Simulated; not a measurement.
# H2Sn2, PBE with spin-orbit coupling: a self-consistent calculation at fixed positions

Program: an electronic-structure code (development build), plane waves with its own PAW datasets. The cell is a known structure type with other elements put in, then strained and with its atoms displaced. It was generated, and needn't be a real material.

## Input

Lengths are in Å, energies in eV and positions fractional. Keys for the starting density, mixing and convergence are left out.

```yaml
crystal:
  lattice:
    - [3.828571, -0.027439, -0.051784]
    - [-1.938049, 3.330954, 0.061213]
    - [-0.062858, 0.049507, 4.740165]
  atoms:
    - { symbol: H, position: [0.0011, 0.99437, 0.99368] }
    - { symbol: H, position: [0.984189, 0.995027, 0.507746] }
    - { symbol: Sn, position: [0.334679, 0.665798, 0.25443] }
    - { symbol: Sn, position: [0.660402, 0.324653, 0.743836] }
kpoints:
  mp_grid: { grid: [6, 5, 4], shift: [0.5, 0.5, 0.5] }
magnetization:
  noncollinear: true
  spin_orbit: true
scf:
  occupations: { method: fermi_dirac }
hamiltonian:
  pseudopotentials: { kind: paw_fr }
  xc: pbe
basis:
  ecutwfc: 420
```

## Result

- Free energy: -12082.1149 eV per cell, -3020.5287 eV per atom (its zero depends on the PAW datasets)
- Energy extrapolated to zero smearing: -12082.0902 eV per cell
- Valence electrons: 30
- k-points at the start of the run: 60
- Spin: spinor wavefunctions, with every site's spin moment under 0.01 μB

Electrons near each atom are the smooth valence density's integral over a sphere (radii in Å: H 0.66, Sn 1.40). The spheres may overlap, only waves up to 11 Å⁻¹ are summed, and the values aren't ionic charges.

| Atom | Electrons |
|---|---|
| H 1 | 0.56 |
| H 2 | 0.56 |
| Sn 3 | 12.10 |
| Sn 4 | 12.11 |

Long-wave Fourier components of the smooth valence density, as its integral over the cell times exp(-iG·r), in electrons:

| h k l | d, Å | Re | Im |
|---|---|---|---|
| 0 0 1 | 4.738 | -0.72 | 0.07 |
| 1 -1 0 | 3.335 | -7.36 | 0.14 |
| 0 1 0 | 3.316 | -6.95 | -0.20 |
| 1 0 0 | 3.295 | -7.64 | -0.07 |
| 1 -1 -1 | 2.771 | -12.8 | 0.13 |
| 0 1 1 | 2.744 | 13.4 | 0.53 |
| 1 0 -1 | 2.721 | 12.9 | 0.01 |
| 0 1 -1 | 2.691 | -12.6 | -0.36 |
| 1 0 1 | 2.689 | -12.3 | -0.27 |
| 1 -1 1 | 2.685 | 12.9 | -0.13 |
| 0 0 2 | 2.369 | -11.7 | -0.15 |
| 1 -1 -2 | 1.963 | 6.46 | -0.12 |
| 0 1 2 | 1.947 | 5.01 | 0.19 |
| 1 0 -2 | 1.935 | 5.39 | 0.07 |

This state isn't known to be the ground state.
